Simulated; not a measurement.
# TeAl2N3S6, PBE: a self-consistent calculation at fixed positions

Program: an electronic-structure code (development build), plane waves with its own PAW datasets. The cell is a known structure type with other elements put in, then strained and with its atoms displaced. It was generated, and needn't be a real material.

## Input

Lengths are in Å, energies in eV and positions fractional. Keys for the starting density, mixing and convergence are left out.

```yaml
crystal:
  lattice:
    - [2.803733, 4.67337, 0.194126]
    - [-2.723798, 4.627219, 0.126932]
    - [0.097424, 0.268759, 7.940184]
  atoms:
    - { symbol: Te, position: [0.997905, 0.99639, 0.000339] }
    - { symbol: Al, position: [0.32485, 0.335202, 0.007519] }
    - { symbol: Al, position: [0.665315, 0.665231, 0.994665] }
    - { symbol: "N", position: [0.341706, 0.643878, 0.499905] }
    - { symbol: "N", position: [0.658818, 0.999893, 0.489539] }
    - { symbol: "N", position: [0.989723, 0.349747, 0.50165] }
    - { symbol: S, position: [0.663729, 0.670372, 0.318571] }
    - { symbol: S, position: [0.671755, 0.666356, 0.686921] }
    - { symbol: S, position: [0.338208, 0.326552, 0.31023] }
    - { symbol: S, position: [0.338151, 0.329279, 0.676831] }
    - { symbol: S, position: [0.990666, 0.012961, 0.323246] }
    - { symbol: S, position: [0.988219, 0.99986, 0.6763] }
kpoints:
  mp_grid: { grid: [4, 4, 3], shift: [0.5, 0.5, 0.0] }
magnetization:
  spin_polarized: false
scf:
  occupations: { method: fermi_dirac }
  lower_state_search: "off"
hamiltonian:
  pseudopotentials: { kind: paw }
  xc: pbe
basis:
  ecutwfc: 420
```

## Result

- Free energy: -14603.5152 eV per cell, -1216.9596 eV per atom (its zero depends on the PAW datasets)
- Energy extrapolated to zero smearing: -14603.3978 eV per cell
- Valence electrons: 73
- k-points at the start of the run: 24
- Spin: not polarised

Electrons near each atom are the smooth valence density's integral over a sphere (radii in Å: Te 1.40, Al 1.40, N 1.02, S 1.32). The spheres may overlap, only waves up to 11 Å⁻¹ are summed, and the values aren't ionic charges.

| Atom | Electrons |
|---|---|
| Te 1 | 14.04 |
| Al 2 | 1.85 |
| Al 3 | 1.85 |
| N 4 | 4.33 |
| N 5 | 4.35 |
| N 6 | 4.32 |
| S 7 | 5.05 |
| S 8 | 5.08 |
| S 9 | 5.09 |
| S 10 | 5.05 |
| S 11 | 5.09 |
| S 12 | 5.07 |

Long-wave Fourier components of the smooth valence density, as its integral over the cell times exp(-iG·r), in electrons:

| h k l | d, Å | Re | Im |
|---|---|---|---|
| 0 0 1 | 7.925 | -8.13 | -0.42 |
| 1 0 0 | 4.781 | 10.5 | 1.12 |
| 0 1 0 | 4.716 | 10.4 | -0.23 |
| 1 1 0 | 4.642 | 10.4 | 1.02 |
| 1 0 1 | 4.198 | 10.5 | -0.01 |
| 1 1 1 | 4.130 | 10.6 | 0.03 |
| 0 1 1 | 4.079 | 10.3 | 0.17 |
| 0 1 -1 | 4.027 | 11.2 | 0.89 |
| 1 0 -1 | 3.997 | 10.7 | -0.67 |
| 0 0 2 | 3.962 | 10.6 | 0.09 |
| 1 1 -1 | 3.892 | 10.2 | -0.15 |
| 1 0 2 | 3.138 | 8.67 | -0.37 |
| 1 1 2 | 3.120 | 9.62 | 0.40 |
| 0 1 2 | 3.055 | 8.23 | 0.80 |

This state isn't known to be the ground state.
